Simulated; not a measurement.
# Pr3Ti3Mg3, PBE +U: a self-consistent calculation at fixed positions

Program: an electronic-structure code (development build), plane waves with its own PAW datasets. The cell is a known structure type with other elements put in, at an estimated volume. It was generated, and needn't be a real material.

## Input

Lengths are in Å, energies in eV and positions fractional. Keys for the starting density, mixing and convergence are left out.

```yaml
crystal:
  lattice:
    - [3.62458181, 6.27795532, 0.0]
    - [-3.62458181, 6.27795532, 0.0]
    - [0.0, 0.0, 4.39175791]
  atoms:
    - { symbol: Pr, position: [0.4232, 0.5768, 0.0] }
    - { symbol: Pr, position: [0.5768, 0.0, 0.0] }
    - { symbol: Pr, position: [0.0, 0.4232, 0.0] }
    - { symbol: Ti, position: [0.0, 0.0, 0.0] }
    - { symbol: Ti, position: [0.3333, 0.3334, 0.5] }
    - { symbol: Ti, position: [0.6667, 0.6666, 0.5] }
    - { symbol: Mg, position: [0.7567, 0.2433, 0.5] }
    - { symbol: Mg, position: [0.2433, 0.0, 0.5] }
    - { symbol: Mg, position: [0.0, 0.7567, 0.5] }
kpoints:
  mp_grid: { grid: [3, 3, 4], shift: [0.0, 0.0, 0.0] }
magnetization:
  spin_polarized: false
scf:
  occupations: { method: gaussian, width: 0.0975 }
hamiltonian:
  pseudopotentials: { kind: paw }
  xc: pbe
  hubbard:
    projectors: all-electron-ortho-atomic
    sites:
      - { species: Pr, l: f, u_eff: 2.32 }
      - { species: Ti, l: d, u_eff: 2.28 }
basis:
  ecutwfc: 420
```

## Result

- Free energy: -34057.3719 eV per cell, -3784.1524 eV per atom (its zero depends on the PAW datasets)
- Energy extrapolated to zero smearing: -34057.3286 eV per cell
- Valence electrons: 105
- k-points at the start of the run: 12
- Spin: not polarised

Electrons near each atom are the smooth valence density's integral over a sphere (radii in Å: Pr 1.40, Ti 1.40, Mg 1.40). The spheres may overlap, only waves up to 11 Å⁻¹ are summed, and the values aren't ionic charges.

| Atom | Electrons |
|---|---|
| Pr 1 | 10.55 |
| Pr 2 | 10.55 |
| Pr 3 | 10.55 |
| Ti 4 | 10.78 |
| Ti 5 | 10.82 |
| Ti 6 | 10.82 |
| Mg 7 | 9.21 |
| Mg 8 | 9.21 |
| Mg 9 | 9.21 |

Eigenvalues of the Hubbard occupation matrices (for one spin):

- Pr 1 4f: 0.01 0.01 0.02 0.02 0.02 0.04 0.92
- Pr 2 4f: 0.01 0.01 0.02 0.02 0.02 0.04 0.92
- Pr 3 4f: 0.01 0.01 0.02 0.02 0.02 0.04 0.92
- Ti 4 3d: 0.25 0.25 0.31 0.36 0.36
- Ti 5 3d: 0.27 0.29 0.29 0.30 0.30
- Ti 6 3d: 0.27 0.29 0.29 0.30 0.30

Long-wave Fourier components of the smooth valence density, as its integral over the cell times exp(-iG·r), in electrons:

| h k l | d, Å | Re | Im |
|---|---|---|---|
| 0 1 0 | 6.278 | 1.69 | 0.00 |
| 1 0 0 | 6.278 | 1.70 | 0.00 |
| 1 1 0 | 6.278 | 1.70 | 0.00 |
| 0 0 1 | 4.392 | -8.67 | 0.00 |
| 1 -1 0 | 3.625 | 9.34 | -2.47 |
| 1 2 0 | 3.625 | 9.34 | -2.47 |
| 2 1 0 | 3.625 | 9.34 | 2.47 |
| 0 1 1 | 3.599 | 2.69 | 0.00 |
| 0 1 -1 | 3.599 | 2.69 | 0.00 |
| 1 0 1 | 3.599 | 2.68 | 0.00 |
| 1 0 -1 | 3.599 | 2.68 | 0.00 |
| 1 1 1 | 3.599 | 2.68 | 0.00 |
| 1 1 -1 | 3.599 | 2.68 | 0.00 |
| 0 2 0 | 3.139 | 5.47 | 0.00 |

This state isn't known to be the ground state.
